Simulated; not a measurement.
# F3Bi, PBE: a self-consistent calculation at fixed positions

Program: an electronic-structure code (development build), plane waves with its own PAW datasets. The cell is strained, with displaced atoms. It was generated, and needn't be a real material.

## Input

Lengths are in Å, energies in eV and positions fractional. Keys for the starting density, mixing and convergence are left out.

```yaml
crystal:
  lattice:
    - [0.054039, 2.90512, 2.938071]
    - [3.062557, -0.021393, 3.013503]
    - [3.019249, 2.937244, 0.021915]
  atoms:
    - { symbol: F, position: [0.263392, 0.248063, 0.23013] }
    - { symbol: F, position: [0.785874, 0.715882, 0.739799] }
    - { symbol: Bi, position: [0.017181, 0.989711, 0.003325] }
    - { symbol: F, position: [0.516042, 0.502049, 0.51437] }
kpoints:
  mp_grid: { grid: [5, 5, 5], shift: [0.5, 0.0, 0.0] }
magnetization:
  spin_polarized: false
scf:
  occupations: { method: gaussian, width: 0.0197 }
  lower_state_search: "off"
hamiltonian:
  pseudopotentials: { kind: paw }
  xc: pbe
basis:
  ecutwfc: 420
```

## Result

- Free energy: -14821.7193 eV per cell, -3705.4298 eV per atom (its zero depends on the PAW datasets)
- Energy extrapolated to zero smearing: -14821.7193 eV per cell
- Valence electrons: 36
- k-points at the start of the run: 63
- Spin: not polarised

Electrons near each atom are the smooth valence density's integral over a sphere (radii in Å: F 0.96, Bi 1.40). The spheres may overlap, only waves up to 11 Å⁻¹ are summed, and the values aren't ionic charges.

| Atom | Electrons |
|---|---|
| F 1 | 6.66 |
| F 2 | 6.66 |
| Bi 3 | 12.22 |
| F 4 | 6.65 |

Long-wave Fourier components of the smooth valence density, as its integral over the cell times exp(-iG·r), in electrons:

| h k l | d, Å | Re | Im |
|---|---|---|---|
| 0 1 0 | 3.482 | 1.72 | 0.52 |
| 1 1 1 | 3.448 | 2.98 | 0.64 |
| 0 0 1 | 3.417 | 3.20 | 0.39 |
| 1 0 0 | 3.367 | 3.54 | -0.47 |
| 0 1 1 | 3.013 | 2.58 | -2.48 |
| 1 1 0 | 2.963 | 2.25 | -0.51 |
| 1 0 1 | 2.932 | 2.14 | -1.36 |
| 1 2 1 | 2.148 | 17.7 | 0.49 |
| 1 1 2 | 2.105 | 17.3 | -0.40 |
| 0 1 -1 | 2.103 | 17.4 | 0.90 |
| 1 -1 0 | 2.097 | 17.0 | -3.40 |
| 1 0 -1 | 2.079 | 17.0 | -2.51 |
| 2 1 1 | 2.065 | 16.8 | -2.89 |
| 0 2 1 | 1.827 | 1.39 | 1.19 |

This state isn't known to be the ground state.
